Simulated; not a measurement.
# In5FeYb, PBE: a self-consistent calculation at fixed positions

Program: an electronic-structure code (development build), plane waves with its own PAW datasets. The cell is a known structure type with other elements put in, then strained and with its atoms displaced. It was generated, and needn't be a real material.

## Input

Lengths are in Å, energies in eV and positions fractional. Keys for the starting density, mixing and convergence are left out.

```yaml
crystal:
  lattice:
    - [4.693001, 0.005489, 0.011296]
    - [0.005489, 4.671095, 0.003365]
    - [0.018099, 0.005392, 7.502335]
  atoms:
    - { symbol: In, position: [0.515212, 0.51447, 0.004271] }
    - { symbol: Fe, position: [0.987802, 0.006204, 0.490483] }
    - { symbol: In, position: [0.49478, 0.986942, 0.292432] }
    - { symbol: In, position: [0.015676, 0.492294, 0.273637] }
    - { symbol: In, position: [0.516503, 0.967437, 0.695371] }
    - { symbol: In, position: [0.977559, 0.526844, 0.694876] }
    - { symbol: Yb, position: [0.982349, 0.001503, 0.010663] }
kpoints:
  mp_grid: { grid: [4, 4, 3], shift: [0.0, 0.0, 0.5] }
magnetization:
  spin_polarized: false
scf:
  occupations: { method: fermi_dirac }
  lower_state_search: "off"
hamiltonian:
  pseudopotentials: { kind: paw }
  xc: pbe
basis:
  ecutwfc: 420
```

## Result

- Free energy: -46265.1009 eV per cell, -6609.3001 eV per atom (its zero depends on the PAW datasets)
- Energy extrapolated to zero smearing: -46264.9945 eV per cell
- Valence electrons: 105
- k-points at the start of the run: 26
- Spin: not polarised

Electrons near each atom are the smooth valence density's integral over a sphere (radii in Å: In 1.40, Fe 1.40, Yb 1.40). The spheres may overlap, only waves up to 11 Å⁻¹ are summed, and the values aren't ionic charges.

| Atom | Electrons |
|---|---|
| In 1 | 11.51 |
| Fe 2 | 15.48 |
| In 3 | 11.50 |
| In 4 | 11.51 |
| In 5 | 11.47 |
| In 6 | 11.46 |
| Yb 7 | 22.10 |

Long-wave Fourier components of the smooth valence density, as its integral over the cell times exp(-iG·r), in electrons:

| h k l | d, Å | Re | Im |
|---|---|---|---|
| 0 0 1 | 7.502 | 6.08 | -3.56 |
| 1 0 0 | 4.693 | 23.6 | 5.41 |
| 0 1 0 | 4.671 | 23.7 | 4.26 |
| 1 0 1 | 3.987 | -5.64 | -0.62 |
| 1 0 -1 | 3.970 | 0.55 | 3.47 |
| 0 1 1 | 3.968 | -7.49 | -1.73 |
| 0 1 -1 | 3.963 | -1.57 | 1.51 |
| 0 0 2 | 3.751 | 9.92 | -5.66 |
| 1 1 0 | 3.314 | 4.67 | -0.40 |
| 1 -1 0 | 3.307 | 5.49 | 5.03 |
| 1 1 1 | 3.037 | 20.8 | -1.30 |
| 1 -1 1 | 3.029 | 22.2 | -0.48 |
| 1 1 -1 | 3.027 | 20.4 | 1.63 |
| 1 -1 -1 | 3.023 | 18.8 | 1.22 |

This state isn't known to be the ground state.
